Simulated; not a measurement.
# Al2Fe2F8, a composed functional: a self-consistent calculation at fixed positions

Program: an electronic-structure code (development build), plane waves with its own PAW datasets. The cell is disordered. It was generated, and needn't be a real material.

## Input

Lengths are in Å, energies in eV and positions fractional. Keys for the starting density, mixing and convergence are left out.

```yaml
crystal:
  lattice:
    - [4.571011, 0.205719, 0.19772]
    - [0.012891, 5.311505, -0.335805]
    - [-0.244649, 1.423238, 5.234987]
  atoms:
    - { symbol: Al, position: [0.098804, 0.126845, 0.437674] }
    - { symbol: Al, position: [0.093847, 0.72376, 0.854658] }
    - { symbol: Fe, position: [0.921278, 0.213496, 0.931864] }
    - { symbol: Fe, position: [0.511514, 0.479715, 0.209398] }
    - { symbol: F, position: [0.490529, 0.883915, 0.607252] }
    - { symbol: F, position: [0.643739, 0.592621, 0.785935] }
    - { symbol: F, position: [0.633386, 0.03881, 0.310904] }
    - { symbol: F, position: [0.233892, 0.70863, 0.459381] }
    - { symbol: F, position: [0.844276, 0.545312, 0.513897] }
    - { symbol: F, position: [0.641978, 0.190982, 0.578977] }
    - { symbol: F, position: [0.851962, 0.797881, 0.200096] }
    - { symbol: F, position: [0.41896, 0.248502, 0.834598] }
kpoints:
  mp_grid: { grid: [4, 4, 4], shift: [0.0, 0.5, 0.5] }
magnetization:
  spin_polarized: false
scf:
  occupations: { method: fermi_dirac }
  lower_state_search: "off"
hamiltonian:
  pseudopotentials: { kind: paw }
  xc: { exchange: slater, correlation: pbe }
basis:
  ecutwfc: 420
```

## Result

- Free energy: -16037.6908 eV per cell, -1336.4742 eV per atom (its zero depends on the PAW datasets)
- Energy extrapolated to zero smearing: -16037.3689 eV per cell
- Valence electrons: 94
- k-points at the start of the run: 32
- Spin: not polarised

Electrons near each atom are the smooth valence density's integral over a sphere (radii in Å: Al 1.40, Fe 1.40, F 0.96). The spheres may overlap, only waves up to 11 Å⁻¹ are summed, and the values aren't ionic charges.

| Atom | Electrons |
|---|---|
| Al 1 | 1.73 |
| Al 2 | 1.75 |
| Fe 3 | 15.10 |
| Fe 4 | 14.99 |
| F 5 | 6.66 |
| F 6 | 6.60 |
| F 7 | 6.63 |
| F 8 | 6.60 |
| F 9 | 6.59 |
| F 10 | 6.64 |
| F 11 | 6.59 |
| F 12 | 6.56 |

Long-wave Fourier components of the smooth valence density, as its integral over the cell times exp(-iG·r), in electrons:

| h k l | d, Å | Re | Im |
|---|---|---|---|
| 0 0 1 | 5.320 | -3.11 | -1.39 |
| 0 1 0 | 5.209 | -7.76 | -7.02 |
| 1 0 0 | 4.575 | -15.2 | 20.7 |
| 0 1 1 | 4.162 | 8.00 | -11.2 |
| 1 1 0 | 3.515 | 11.9 | -0.28 |
| 1 0 -1 | 3.470 | 8.34 | -1.62 |
| 1 0 1 | 3.468 | 10.7 | 5.85 |
| 0 1 -1 | 3.397 | -11.6 | -20.3 |
| 1 -1 0 | 3.365 | 0.40 | 0.71 |
| 1 1 1 | 3.133 | 23.1 | -12.8 |
| 1 -1 -1 | 3.027 | 20.2 | 17.5 |
| 1 1 -1 | 2.766 | -6.11 | 0.87 |
| 1 -1 1 | 2.691 | 18.4 | -1.32 |
| 0 0 2 | 2.660 | -3.67 | 2.61 |

This state isn't known to be the ground state.
